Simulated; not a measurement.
# S4Cs2Pd3, PBE: a self-consistent calculation at fixed positions

Program: an electronic-structure code (development build), plane waves with its own PAW datasets. The cell matches entry 1534322 of the Crystallography Open Database, at 0.978 times its volume per atom.

## Input

Lengths are in Å, energies in eV and positions fractional. Keys for the starting density, mixing and convergence are left out.

```yaml
crystal:
  lattice:
    - [3.112636, 0.0, 5.267379]
    - [3.113876, -6.957218, 0.0]
    - [3.115117, 0.0, -5.267379]
  atoms:
    - { symbol: S, position: [0.557, 0.214, 0.22] }
    - { symbol: S, position: [0.229, 0.214, 0.566] }
    - { symbol: S, position: [0.443, 0.786, 0.78] }
    - { symbol: S, position: [0.771, 0.786, 0.434] }
    - { symbol: Cs, position: [0.163, 0.674, 0.163] }
    - { symbol: Cs, position: [0.837, 0.326, 0.837] }
    - { symbol: Pd, position: [0.5, 0.0, 0.5] }
    - { symbol: Pd, position: [0.0, 0.0, 0.5] }
    - { symbol: Pd, position: [0.5, 0.0, 0.0] }
kpoints:
  mp_grid: { grid: [4, 3, 4], shift: [0.5, 0.5, 0.5] }
magnetization:
  spin_polarized: false
scf:
  occupations: { method: cold, width: 0.0262 }
  lower_state_search: "off"
hamiltonian:
  pseudopotentials: { kind: paw }
  xc: pbe
basis:
  ecutwfc: 420
```

## Result

- Free energy: -35875.0207 eV per cell, -3986.1134 eV per atom (its zero depends on the PAW datasets)
- Energy extrapolated to zero smearing: -35875.0207 eV per cell
- Valence electrons: 96
- k-points at the start of the run: 24
- Spin: not polarised

Electrons near each atom are the smooth valence density's integral over a sphere (radii in Å: S 1.32, Cs 1.40, Pd 1.40). The spheres may overlap, only waves up to 11 Å⁻¹ are summed, and the values aren't ionic charges.

| Atom | Electrons |
|---|---|
| S 1 | 5.52 |
| S 2 | 5.52 |
| S 3 | 5.52 |
| S 4 | 5.52 |
| Cs 5 | 6.69 |
| Cs 6 | 6.69 |
| Pd 7 | 17.63 |
| Pd 8 | 17.57 |
| Pd 9 | 17.67 |

Long-wave Fourier components of the smooth valence density, as the integral over the cell of the density times exp(-iG·r), in electrons:

| h k l | d, Å | Re | Im |
|---|---|---|---|
| 0 1 0 | 6.957 | 47.5 | 0.00 |
| 1 0 -1 | 5.267 | -13.1 | 0.00 |
| 0 1 1 | 5.003 | -15.7 | 0.00 |
| 0 0 1 | 5.003 | -15.7 | 0.00 |
| 1 1 0 | 5.002 | -16.4 | 0.00 |
| 1 0 0 | 5.002 | -16.4 | 0.00 |
| 1 1 -1 | 4.199 | -20.5 | 0.00 |
| 1 -1 -1 | 4.199 | -20.5 | 0.00 |
| 0 2 1 | 3.508 | -18.0 | 0.00 |
| 0 1 -1 | 3.508 | -18.0 | 0.00 |
| 1 2 0 | 3.507 | -17.7 | 0.00 |
| 1 -1 0 | 3.507 | -17.7 | 0.00 |
| 0 2 0 | 3.479 | 22.4 | 0.00 |
| 1 1 1 | 3.114 | 5.47 | 0.00 |

This state isn't known to be the ground state.
